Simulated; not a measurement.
# Be2Te2, a composed functional: a self-consistent calculation at fixed positions

Program: an electronic-structure code (development build), plane waves with its own PAW datasets. The cell is a known structure type with other elements put in, at an estimated volume. It was generated, and needn't be a real material.

## Input

Lengths are in Å, energies in eV and positions fractional. Keys for the starting density, mixing and convergence are left out.

```yaml
crystal:
  lattice:
    - [3.700001, 0.0, 0.0]
    - [-1.850001, 3.204299, 0.0]
    - [0.0, 0.0, 5.662271]
  atoms:
    - { symbol: Be, position: [0.0, 0.0, 0.0] }
    - { symbol: Be, position: [0.0, 0.0, 0.5] }
    - { symbol: Te, position: [0.3333, 0.6667, 0.25] }
    - { symbol: Te, position: [0.6666, 0.3333, 0.75] }
kpoints:
  mp_grid: { grid: [4, 4, 2], shift: [0, 0, 0] }
magnetization:
  spin_polarized: false
scf:
  occupations: { method: gaussian, width: 0.0282 }
hamiltonian:
  pseudopotentials: { kind: paw }
  xc: { exchange: pbe, correlation: pbe, exx: { coeff: 0.34 } }
basis:
  ecutwfc: 420
```

## Result

The hybrid ran on the mesh above. Its free energy and density were then corrected to a 6×6×3 mesh, by adding the change that a PBE run showed between the two meshes.

- Free energy: -14154.8502 eV per cell, -3538.7126 eV per atom (its zero depends on the PAW datasets)
- Valence electrons: 36
- k-points at the start of the run: 14
- Spin: not polarised

Electrons near each atom are the smooth valence density's integral over a sphere (radii in Å: Be 1.31, Te 1.40). The spheres may overlap, only waves up to 11 Å⁻¹ are summed, and the values aren't ionic charges.

| Atom | Electrons |
|---|---|
| Be 1 | 1.88 |
| Be 2 | 1.88 |
| Te 3 | 14.34 |
| Te 4 | 14.34 |

Long-wave Fourier components of the smooth valence density, as its integral over the cell times exp(-iG·r), in electrons:

| h k l | d, Å | Re | Im |
|---|---|---|---|
| 0 1 0 | 3.204 | -8.72 | 0.00 |
| 1 0 0 | 3.204 | -8.72 | 0.00 |
| 1 -1 0 | 3.204 | -8.72 | 0.00 |
| 0 0 2 | 2.831 | -17.0 | 0.00 |
| 0 1 1 | 2.789 | 15.3 | 0.00 |
| 0 1 -1 | 2.789 | -15.3 | 0.00 |
| 1 0 1 | 2.789 | -15.3 | 0.00 |
| 1 0 -1 | 2.789 | 15.3 | 0.00 |
| 1 -1 1 | 2.789 | 15.3 | 0.00 |
| 1 -1 -1 | 2.789 | -15.3 | 0.00 |
| 0 1 2 | 2.122 | 6.50 | 0.00 |
| 0 1 -2 | 2.122 | 6.50 | 0.00 |
| 1 0 2 | 2.122 | 6.50 | 0.00 |
| 1 0 -2 | 2.122 | 6.50 | 0.00 |

This state isn't known to be the ground state.
